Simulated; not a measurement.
# Ge2BaAl2, PBE: a self-consistent calculation at fixed positions

Program: an electronic-structure code (development build), plane waves with its own PAW datasets. The cell matches entry 1532740 of the Crystallography Open Database, at 1.002 times its volume per atom.

## Input

Lengths are in Å, energies in eV and positions fractional. Keys for the starting density, mixing and convergence are left out.

```yaml
crystal:
  lattice:
    - [0.0, 4.187789, 0.0]
    - [4.187789, 0.0, 0.0]
    - [2.093895, 2.093895, -6.731033]
  atoms:
    - { symbol: Ge, position: [0.36237, 0.36237, 0.27526] }
    - { symbol: Ge, position: [0.63763, 0.63763, 0.72474] }
    - { symbol: Ba, position: [0.0, 0.0, 0.0] }
    - { symbol: Al, position: [0.75, 0.25, 0.5] }
    - { symbol: Al, position: [0.25, 0.75, 0.5] }
kpoints:
  mp_grid: { grid: [5, 5, 3], shift: [0.0, 0.0, 0.5] }
magnetization:
  spin_polarized: false
scf:
  occupations: { method: cold, width: 0.0938 }
  lower_state_search: "off"
hamiltonian:
  pseudopotentials: { kind: paw }
  xc: pbe
basis:
  ecutwfc: 420
```

## Result

- Free energy: -15616.5231 eV per cell, -3123.3046 eV per atom (its zero depends on the PAW datasets)
- Energy extrapolated to zero smearing: -15616.5246 eV per cell
- Valence electrons: 44
- k-points at the start of the run: 24
- Spin: not polarised

Electrons near each atom are the smooth valence density's integral over a sphere (radii in Å: Ge 1.40, Ba 1.40, Al 1.40). The spheres may overlap, only waves up to 11 Å⁻¹ are summed, and the values aren't ionic charges.

| Atom | Electrons |
|---|---|
| Ge 1 | 13.13 |
| Ge 2 | 13.13 |
| Ba 3 | 7.33 |
| Al 4 | 2.20 |
| Al 5 | 2.20 |

Long-wave Fourier components of the smooth valence density, as its integral over the cell times exp(-iG·r), in electrons:

| h k l | d, Å | Re | Im |
|---|---|---|---|
| 0 0 1 | 6.731 | -0.69 | 0.00 |
| 0 1 0 | 3.999 | -9.41 | 0.00 |
| 0 1 1 | 3.999 | -9.41 | 0.00 |
| 1 0 0 | 3.999 | -9.41 | 0.00 |
| 1 0 1 | 3.999 | -9.41 | 0.00 |
| 0 0 2 | 3.365 | -14.1 | 0.00 |
| 0 1 2 | 3.062 | 20.3 | 0.00 |
| 0 1 -1 | 3.062 | 20.3 | 0.00 |
| 1 0 2 | 3.062 | 20.3 | 0.00 |
| 1 0 -1 | 3.062 | 20.3 | 0.00 |
| 1 1 1 | 2.961 | 21.7 | 0.00 |
| 1 -1 0 | 2.961 | 21.7 | 0.00 |
| 1 1 2 | 2.711 | 0.44 | 0.00 |
| 1 1 0 | 2.711 | 0.45 | 0.00 |

This state isn't known to be the ground state.
